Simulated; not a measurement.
# Yb3H3Tl3, PBE: a self-consistent calculation at fixed positions

Program: an electronic-structure code (development build), plane waves with its own PAW datasets. The cell is a known structure type with other elements put in, at an estimated volume. It was generated, and needn't be a real material.

## Input

Lengths are in Å, energies in eV and positions fractional. Keys for the starting density, mixing and convergence are left out.

```yaml
crystal:
  lattice:
    - [3.655644, 6.331761, 0.0]
    - [-3.655644, 6.331761, 0.0]
    - [0.0, 0.0, 3.693058]
  atoms:
    - { symbol: Yb, position: [0.585, 0.415, 0.5] }
    - { symbol: Yb, position: [0.415, 0.0, 0.5] }
    - { symbol: Yb, position: [0.0, 0.585, 0.5] }
    - { symbol: H, position: [0.0, 0.0, 0.5] }
    - { symbol: H, position: [0.3333, 0.3334, 0.0] }
    - { symbol: H, position: [0.6667, 0.6666, 0.0] }
    - { symbol: Tl, position: [0.245, 0.755, 0.0] }
    - { symbol: Tl, position: [0.755, 0.0, 0.0] }
    - { symbol: Tl, position: [0.0, 0.245, 0.0] }
kpoints:
  mp_grid: { grid: [3, 3, 5], shift: [0.0, 0.0, 0.0] }
magnetization:
  spin_polarized: false
scf:
  occupations: { method: methfessel_paxton, width: 0.047 }
  lower_state_search: "off"
hamiltonian:
  pseudopotentials: { kind: paw }
  xc: pbe
basis:
  ecutwfc: 420
```

## Result

- Free energy: -75764.4138 eV per cell, -8418.2682 eV per atom (its zero depends on the PAW datasets)
- Energy extrapolated to zero smearing: -75764.4128 eV per cell
- Valence electrons: 114
- k-points at the start of the run: 12
- Spin: not polarised

Electrons near each atom are the smooth valence density's integral over a sphere (radii in Å: Yb 1.40, H 0.66, Tl 1.40). The spheres may overlap, only waves up to 11 Å⁻¹ are summed, and the values aren't ionic charges.

| Atom | Electrons |
|---|---|
| Yb 1 | 22.05 |
| Yb 2 | 22.05 |
| Yb 3 | 22.05 |
| H 4 | 0.54 |
| H 5 | 0.55 |
| H 6 | 0.55 |
| Tl 7 | 11.45 |
| Tl 8 | 11.45 |
| Tl 9 | 11.45 |

Long-wave Fourier components of the smooth valence density, as its integral over the cell times exp(-iG·r), in electrons:

| h k l | d, Å | Re | Im |
|---|---|---|---|
| 0 1 0 | 6.332 | -3.76 | 0.00 |
| 1 0 0 | 6.332 | -3.76 | 0.00 |
| 1 1 0 | 6.332 | -3.76 | 0.00 |
| 0 0 1 | 3.693 | -28.8 | 0.00 |
| 1 -1 0 | 3.656 | -28.1 | -18.3 |
| 1 2 0 | 3.656 | -28.1 | -18.3 |
| 2 1 0 | 3.656 | -28.1 | 18.3 |
| 0 1 1 | 3.190 | 18.6 | 0.00 |
| 0 1 -1 | 3.190 | 18.6 | 0.00 |
| 1 0 1 | 3.190 | 18.6 | 0.00 |
| 1 0 -1 | 3.190 | 18.6 | 0.00 |
| 1 1 1 | 3.190 | 18.6 | 0.00 |
| 1 1 -1 | 3.190 | 18.6 | 0.00 |
| 0 2 0 | 3.166 | 25.9 | 0.00 |

This state isn't known to be the ground state.
